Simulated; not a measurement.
# HoBeH3, PBE: a self-consistent calculation at fixed positions

Program: an electronic-structure code (development build), plane waves with its own PAW datasets. The cell is a known structure type with other elements put in, at an estimated volume. It was generated, and needn't be a real material.

## Input

Lengths are in Å, energies in eV and positions fractional. Keys for the starting density, mixing and convergence are left out.

```yaml
crystal:
  lattice:
    - [3.328519, 0.0, 0.0]
    - [0.0, 3.328519, 0.0]
    - [0.0, 0.0, 3.328519]
  atoms:
    - { symbol: Ho, position: [0.5, 0.5, 0.5] }
    - { symbol: Be, position: [0.0, 0.0, 0.0] }
    - { symbol: H, position: [0.0, 0.0, 0.5] }
    - { symbol: H, position: [0.5, 0.0, 0.0] }
    - { symbol: H, position: [0.0, 0.5, 0.0] }
kpoints:
  mp_grid: { grid: [5, 5, 5], shift: [0.5, 0.5, 0.5] }
magnetization:
  spin_polarized: false
scf:
  occupations: { method: fermi_dirac }
  lower_state_search: "off"
hamiltonian:
  pseudopotentials: { kind: paw }
  xc: pbe
basis:
  ecutwfc: 420
```

## Result

- Free energy: -11458.3803 eV per cell, -2291.6761 eV per atom (its zero depends on the PAW datasets)
- Energy extrapolated to zero smearing: -11458.1214 eV per cell
- Valence electrons: 26
- k-points at the start of the run: 10
- Spin: not polarised

Electrons near each atom are the smooth valence density's integral over a sphere (radii in Å: Ho 1.40, Be 1.31, H 0.66). The spheres may overlap, only waves up to 11 Å⁻¹ are summed, and the values aren't ionic charges.

| Atom | Electrons |
|---|---|
| Ho 1 | 19.26 |
| Be 2 | 2.43 |
| H 3 | 0.71 |
| H 4 | 0.71 |
| H 5 | 0.71 |

Long-wave Fourier components of the smooth valence density, as its integral over the cell times exp(-iG·r), in electrons:

| h k l | d, Å | Re | Im |
|---|---|---|---|
| 0 0 1 | 3.329 | -13.1 | 0.00 |
| 0 1 0 | 3.329 | -13.1 | 0.00 |
| 1 0 0 | 3.329 | -13.1 | 0.00 |
| 0 1 1 | 2.354 | 10.9 | 0.00 |
| 0 1 -1 | 2.354 | 10.9 | 0.00 |
| 1 0 1 | 2.354 | 10.9 | 0.00 |
| 1 0 -1 | 2.354 | 10.9 | 0.00 |
| 1 1 0 | 2.354 | 10.9 | 0.00 |
| 1 -1 0 | 2.354 | 10.9 | 0.00 |
| 1 1 1 | 1.922 | -10.2 | 0.00 |
| 1 1 -1 | 1.922 | -10.2 | 0.00 |
| 1 -1 1 | 1.922 | -10.2 | 0.00 |
| 1 -1 -1 | 1.922 | -10.2 | 0.00 |
| 0 0 2 | 1.664 | 8.20 | 0.00 |

This state isn't known to be the ground state.
